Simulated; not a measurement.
# Pt2Li2Sb2, r2SCAN: a self-consistent calculation at fixed positions

Program: an electronic-structure code (development build), plane waves with its own PAW datasets. The cell is a known structure type with other elements put in, at an estimated volume. It was generated, and needn't be a real material.

## Input

Lengths are in Å, energies in eV and positions fractional. Keys for the starting density, mixing and convergence are left out.

```yaml
crystal:
  lattice:
    - [4.336001, 0.0, 0.0]
    - [-2.168001, 3.755088, 0.0]
    - [0.0, 0.0, 7.034259]
  atoms:
    - { symbol: Pt, position: [0.3333, 0.6667, 0.0] }
    - { symbol: Pt, position: [0.6666, 0.3333, 0.5] }
    - { symbol: Li, position: [0.0, 0.0, 0.159] }
    - { symbol: Li, position: [0.0, 0.0, 0.659] }
    - { symbol: Sb, position: [0.3333, 0.6667, 0.391] }
    - { symbol: Sb, position: [0.6666, 0.3333, 0.891] }
kpoints:
  mp_grid: { grid: [5, 5, 3], shift: [0.0, 0.0, 0.0] }
magnetization:
  spin_polarized: false
scf:
  occupations: { method: gaussian, width: 0.0873 }
  lower_state_search: "off"
hamiltonian:
  pseudopotentials: { kind: paw }
  xc: r2scan
basis:
  ecutwfc: 500
```

## Result

- Free energy: -38485.7808 eV per cell, -6414.2968 eV per atom (its zero depends on the PAW datasets)
- Energy extrapolated to zero smearing: -38485.7731 eV per cell
- Valence electrons: 72
- k-points at the start of the run: 24
- Spin: not polarised

Electrons near each atom are the smooth valence density's integral over a sphere (radii in Å: Pt 1.40, Li 1.40, Sb 1.40). The spheres may overlap, only waves up to 11 Å⁻¹ are summed, and the values aren't ionic charges.

| Atom | Electrons |
|---|---|
| Pt 1 | 17.15 |
| Pt 2 | 17.15 |
| Li 3 | 2.72 |
| Li 4 | 2.72 |
| Sb 5 | 13.23 |
| Sb 6 | 13.23 |

Long-wave Fourier components of the smooth valence density, as its integral over the cell times exp(-iG·r), in electrons:

| h k l | d, Å | Re | Im |
|---|---|---|---|
| 0 1 0 | 3.755 | -19.2 | 0.00 |
| 1 0 0 | 3.755 | -19.2 | -0.01 |
| 1 -1 0 | 3.755 | -19.2 | -0.01 |
| 0 0 2 | 3.517 | 27.2 | 15.8 |
| 0 1 1 | 3.313 | 10.5 | 7.74 |
| 0 1 -1 | 3.313 | -10.5 | 7.74 |
| 1 0 1 | 3.313 | -10.5 | -7.74 |
| 1 0 -1 | 3.313 | 10.5 | -7.74 |
| 1 -1 1 | 3.313 | 10.5 | 7.74 |
| 1 -1 -1 | 3.313 | -10.5 | 7.74 |
| 0 1 2 | 2.567 | -12.1 | -10.6 |
| 0 1 -2 | 2.567 | -12.1 | 10.6 |
| 1 0 2 | 2.567 | -12.1 | -10.6 |
| 1 0 -2 | 2.567 | -12.1 | 10.6 |

This state isn't known to be the ground state.
